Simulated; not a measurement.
# Au2Tl2Cl8Ga, PBE: a self-consistent calculation at fixed positions

Program: an electronic-structure code (development build), plane waves with its own PAW datasets. The cell is a crystal's, with a point defect. It was generated, and needn't be a real material.

## Input

Lengths are in Å, energies in eV and positions fractional. Keys for the starting density, mixing and convergence are left out.

```yaml
crystal:
  lattice:
    - [0.092727, 5.790723, -0.064432]
    - [6.012404, -2.797476, 0.229042]
    - [1.694905, 0.136988, -9.548307]
  atoms:
    - { symbol: Au, position: [0.98575, 0.499716, 0.498031] }
    - { symbol: Au, position: [0.502661, 0.520793, 0.992614] }
    - { symbol: Tl, position: [0.23091, 0.006864, 0.751309] }
    - { symbol: Tl, position: [0.807655, 0.991357, 0.269493] }
    - { symbol: Cl, position: [0.805364, 0.160968, 0.560307] }
    - { symbol: Cl, position: [0.681474, 0.863579, 0.949413] }
    - { symbol: Cl, position: [0.205363, 0.900063, 0.415741] }
    - { symbol: Cl, position: [0.307497, 0.118948, 0.06408] }
    - { symbol: Cl, position: [0.703169, 0.542925, 0.645099] }
    - { symbol: Cl, position: [0.19303, 0.456874, 0.831405] }
    - { symbol: Cl, position: [0.240285, 0.426567, 0.358524] }
    - { symbol: Cl, position: [0.835094, 0.547998, 0.157426] }
    - { symbol: Ga, position: [0.447628, 0.252665, 0.459714] }
kpoints:
  mp_grid: { grid: [4, 3, 2], shift: [0.0, 0.5, 0.0] }
magnetization:
  spin_polarized: false
scf:
  occupations: { method: fermi_dirac }
  lower_state_search: "off"
hamiltonian:
  pseudopotentials: { kind: paw }
  xc: pbe
basis:
  ecutwfc: 420
```

## Result

- Free energy: -61609.4254 eV per cell, -4739.1866 eV per atom (its zero depends on the PAW datasets)
- Energy extrapolated to zero smearing: -61609.3284 eV per cell
- Valence electrons: 133
- k-points at the start of the run: 14
- Spin: not polarised

Electrons near each atom are the smooth valence density's integral over a sphere (radii in Å: Au 1.40, Tl 1.40, Cl 1.28, Ga 1.40). The spheres may overlap, only waves up to 11 Å⁻¹ are summed, and the values aren't ionic charges.

| Atom | Electrons |
|---|---|
| Au 1 | 18.39 |
| Au 2 | 18.09 |
| Tl 3 | 11.11 |
| Tl 4 | 11.12 |
| Cl 5 | 6.57 |
| Cl 6 | 6.48 |
| Cl 7 | 6.30 |
| Cl 8 | 6.19 |
| Cl 9 | 6.27 |
| Cl 10 | 6.20 |
| Cl 11 | 6.47 |
| Cl 12 | 6.15 |
| Ga 13 | 12.12 |

Long-wave Fourier components of the smooth valence density, as its integral over the cell times exp(-iG·r), in electrons:

| h k l | d, Å | Re | Im |
|---|---|---|---|
| 0 0 1 | 9.596 | -14.0 | -3.44 |
| 0 1 0 | 5.998 | -17.9 | -11.2 |
| 0 1 1 | 5.446 | -1.09 | 13.1 |
| 1 0 0 | 5.271 | -3.13 | -3.32 |
| 1 -1 0 | 5.156 | 11.8 | -11.2 |
| 0 0 2 | 4.798 | 28.2 | 9.47 |
| 1 0 1 | 4.793 | -14.6 | -1.65 |
| 0 1 -1 | 4.790 | 2.29 | 17.9 |
| 1 -1 -1 | 4.620 | 24.2 | 13.1 |
| 1 -1 1 | 4.468 | 36.4 | 10.1 |
| 1 0 -1 | 4.464 | -33.5 | 3.70 |
| 0 1 2 | 4.037 | -30.1 | -5.94 |
| 1 0 2 | 3.706 | 2.02 | -2.78 |
| 1 -1 -2 | 3.585 | 9.54 | -10.3 |

This state isn't known to be the ground state.
